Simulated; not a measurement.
# Hg2Pd2, PBE: a self-consistent calculation at fixed positions

Program: an electronic-structure code (development build), plane waves with its own PAW datasets. The cell is a known structure type with other elements put in, at an estimated volume. It was generated, and needn't be a real material.

## Input

Lengths are in Å, energies in eV and positions fractional. Keys for the starting density, mixing and convergence are left out.

```yaml
crystal:
  lattice:
    - [4.536529, 0.0, 0.0]
    - [0.0, 4.536529, 0.0]
    - [0.0, 0.0, 3.70225]
  atoms:
    - { symbol: Hg, position: [0.0, 0.5, 0.5] }
    - { symbol: Hg, position: [0.5, 0.0, 0.5] }
    - { symbol: Pd, position: [0.0, 0.0, 0.0] }
    - { symbol: Pd, position: [0.5, 0.5, 0.0] }
kpoints:
  mp_grid: { grid: [4, 4, 5], shift: [0.5, 0.5, 0.5] }
magnetization:
  spin_polarized: false
scf:
  occupations: { method: fermi_dirac }
  lower_state_search: "off"
hamiltonian:
  pseudopotentials: { kind: paw }
  xc: pbe
basis:
  ecutwfc: 420
```

## Result

- Free energy: -41573.2425 eV per cell, -10393.3106 eV per atom (its zero depends on the PAW datasets)
- Energy extrapolated to zero smearing: -41573.2167 eV per cell
- Valence electrons: 76
- k-points at the start of the run: 9
- Spin: not polarised

Electrons near each atom are the smooth valence density's integral over a sphere (radii in Å: Hg 1.40, Pd 1.40). The spheres may overlap, only waves up to 11 Å⁻¹ are summed, and the values aren't ionic charges.

| Atom | Electrons |
|---|---|
| Hg 1 | 18.57 |
| Hg 2 | 18.57 |
| Pd 3 | 17.13 |
| Pd 4 | 17.13 |

Long-wave Fourier components of the smooth valence density, as its integral over the cell times exp(-iG·r), in electrons:

| h k l | d, Å | Re | Im |
|---|---|---|---|
| 0 0 1 | 3.702 | -2.09 | 0.00 |
| 1 1 0 | 3.208 | -1.81 | 0.00 |
| 1 -1 0 | 3.208 | -1.81 | 0.00 |
| 1 1 1 | 2.424 | 39.2 | 0.00 |
| 1 1 -1 | 2.424 | 39.2 | 0.00 |
| 1 -1 1 | 2.424 | 39.2 | 0.00 |
| 1 -1 -1 | 2.424 | 39.2 | 0.00 |
| 0 2 0 | 2.268 | 36.2 | 0.00 |
| 2 0 0 | 2.268 | 36.2 | 0.00 |
| 0 2 1 | 1.934 | -0.59 | 0.00 |
| 0 2 -1 | 1.934 | -0.59 | 0.00 |
| 2 0 1 | 1.934 | -0.59 | 0.00 |
| 2 0 -1 | 1.934 | -0.59 | 0.00 |
| 0 0 2 | 1.851 | 26.8 | 0.00 |

This state isn't known to be the ground state.
